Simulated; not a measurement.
# B7Os6Sc2, PBE: a self-consistent calculation at fixed positions

Program: an electronic-structure code (development build), plane waves with its own PAW datasets. The cell is a crystal's, with a point defect. It was generated, and needn't be a real material.

## Input

Lengths are in Å, energies in eV and positions fractional. Keys for the starting density, mixing and convergence are left out.

```yaml
crystal:
  lattice:
    - [2.938096, -0.004687, 0.012764]
    - [1.478418, -5.821337, -0.041897]
    - [-0.042479, -0.080367, -9.745616]
  atoms:
    - { symbol: B, position: [0.606432, 0.713177, 0.735378] }
    - { symbol: Os, position: [0.198011, 0.586716, 0.399072] }
    - { symbol: Os, position: [0.803609, 0.4272, 0.90148] }
    - { symbol: Os, position: [0.869935, 0.420708, 0.604587] }
    - { symbol: Os, position: [0.189503, 0.579583, 0.108535] }
    - { symbol: B, position: [0.346315, 0.245558, 0.748499] }
    - { symbol: B, position: [0.653049, 0.718689, 0.236713] }
    - { symbol: Sc, position: [0.529868, 0.020745, 0.998667] }
    - { symbol: Sc, position: [0.471439, 0.024844, 0.474304] }
    - { symbol: B, position: [0.211956, 0.704902, 0.88093] }
    - { symbol: B, position: [0.871878, 0.309108, 0.389179] }
    - { symbol: B, position: [0.821379, 0.300995, 0.105021] }
    - { symbol: B, position: [0.189574, 0.690107, 0.602129] }
    - { symbol: Os, position: [0.00843, 0.996398, 0.757954] }
    - { symbol: Os, position: [0.965291, 0.026019, 0.267968] }
kpoints:
  mp_grid: { grid: [6, 3, 2], shift: [0.5, 0.0, 0.5] }
magnetization:
  spin_polarized: false
scf:
  occupations: { method: fermi_dirac }
  lower_state_search: "off"
hamiltonian:
  pseudopotentials: { kind: paw }
  xc: pbe
basis:
  ecutwfc: 420
```

## Result

- Free energy: -73672.4112 eV per cell, -4911.4941 eV per atom (its zero depends on the PAW datasets)
- Energy extrapolated to zero smearing: -73672.3358 eV per cell
- Valence electrons: 139
- k-points at the start of the run: 18
- Spin: not polarised

Electrons near each atom are the smooth valence density's integral over a sphere (radii in Å: B 1.15, Os 1.40, Sc 1.40). The spheres may overlap, only waves up to 11 Å⁻¹ are summed, and the values aren't ionic charges.

| Atom | Electrons |
|---|---|
| B 1 | 3.33 |
| Os 2 | 15.37 |
| Os 3 | 15.37 |
| Os 4 | 15.52 |
| Os 5 | 15.35 |
| B 6 | 3.45 |
| B 7 | 3.28 |
| Sc 8 | 9.89 |
| Sc 9 | 10.15 |
| B 10 | 3.31 |
| B 11 | 3.31 |
| B 12 | 3.18 |
| B 13 | 3.38 |
| Os 14 | 15.57 |
| Os 15 | 15.25 |

Long-wave Fourier components of the smooth valence density, as its integral over the cell times exp(-iG·r), in electrons:

| h k l | d, Å | Re | Im |
|---|---|---|---|
| 0 0 1 | 9.744 | -1.10 | 0.80 |
| 0 1 0 | 5.818 | -6.46 | -1.23 |
| 0 1 1 | 5.032 | 8.38 | -1.09 |
| 0 1 -1 | 4.960 | -9.80 | 0.99 |
| 0 0 2 | 4.872 | 0.70 | 5.81 |
| 0 1 2 | 3.766 | -16.8 | 4.31 |
| 0 1 -2 | 3.705 | -17.5 | -9.20 |
| 0 0 3 | 3.248 | 2.13 | -4.70 |
| 0 2 0 | 2.909 | 40.1 | -8.00 |
| 0 1 3 | 2.856 | 13.4 | -5.83 |
| 1 1 0 | 2.851 | 8.19 | 0.14 |
| 1 0 0 | 2.846 | 19.7 | 0.05 |
| 0 1 -3 | 2.816 | -8.27 | 1.89 |
| 0 2 1 | 2.800 | -17.8 | 0.27 |

This state isn't known to be the ground state.
